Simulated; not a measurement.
# Y2Ag2O4Cu, PBEsol with spin-orbit coupling: a self-consistent calculation at fixed positions

Program: an electronic-structure code (development build), plane waves with its own PAW datasets. The cell is a crystal's, with a point defect. It was generated, and needn't be a real material.

## Input

Lengths are in Å, energies in eV and positions fractional. Keys for the starting density, mixing and convergence are left out.

```yaml
crystal:
  lattice:
    - [3.720089, -0.028871, -0.059536]
    - [-1.885047, 3.210569, -0.030601]
    - [-0.210587, -0.246566, 12.618441]
  atoms:
    - { symbol: "Y", position: [0.970749, 0.970869, 0.996885] }
    - { symbol: "Y", position: [0.013046, 0.005647, 0.506286] }
    - { symbol: Ag, position: [0.315831, 0.659347, 0.242501] }
    - { symbol: Ag, position: [0.649872, 0.294256, 0.743127] }
    - { symbol: O, position: [0.34704, 0.695182, 0.086004] }
    - { symbol: O, position: [0.680113, 0.384618, 0.581934] }
    - { symbol: O, position: [0.281018, 0.636633, 0.411703] }
    - { symbol: O, position: [0.677531, 0.357613, 0.917439] }
    - { symbol: Cu, position: [0.618813, 0.346445, 0.345301] }
kpoints:
  mp_grid: { grid: [6, 6, 2], shift: [0.0, 0.5, 0.5] }
magnetization:
  noncollinear: true
  spin_orbit: true
scf:
  occupations: { method: fermi_dirac, width: 0.0593 }
hamiltonian:
  pseudopotentials: { kind: paw_fr }
  xc: pbesol
basis:
  ecutwfc: 420
```

## Result

- Free energy: -31477.8432 eV per cell, -3497.5381 eV per atom (its zero depends on the PAW datasets)
- Energy extrapolated to zero smearing: -31477.8250 eV per cell
- Valence electrons: 103
- k-points at the start of the run: 36
- Spin: spinor wavefunctions, with every site's spin moment under 0.01 μB

Electrons near each atom are the smooth valence density's integral over a sphere (radii in Å: Y 1.40, Ag 1.40, O 0.95, Cu 1.40). The spheres may overlap, only waves up to 11 Å⁻¹ are summed, and the values aren't ionic charges.

| Atom | Electrons |
|---|---|
| Y 1 | 8.86 |
| Y 2 | 8.90 |
| Ag 3 | 18.34 |
| Ag 4 | 18.00 |
| O 5 | 5.64 |
| O 6 | 5.65 |
| O 7 | 5.60 |
| O 8 | 5.62 |
| Cu 9 | 18.67 |

Long-wave Fourier components of the smooth valence density, as its integral over the cell times exp(-iG·r), in electrons:

| h k l | d, Å | Re | Im |
|---|---|---|---|
| 0 0 1 | 12.606 | -10.4 | -15.1 |
| 0 0 2 | 6.303 | -11.8 | 13.2 |
| 0 0 3 | 4.202 | 16.0 | -2.33 |
| 1 -1 0 | 3.237 | -15.2 | -15.9 |
| 0 1 0 | 3.194 | -19.2 | -11.9 |
| 1 0 0 | 3.191 | -20.6 | 9.42 |
| 0 0 4 | 3.152 | 16.3 | -6.10 |
| 1 -1 -1 | 3.142 | -16.3 | 7.49 |
| 1 0 -1 | 3.129 | 27.0 | -11.4 |
| 1 -1 1 | 3.128 | 17.6 | 12.3 |
| 0 1 -1 | 3.125 | -14.4 | -0.44 |
| 0 1 1 | 3.068 | 26.4 | 19.1 |
| 1 0 1 | 3.058 | -17.5 | 2.01 |
| 1 0 -2 | 2.903 | 31.1 | 6.17 |

This state isn't known to be the ground state.
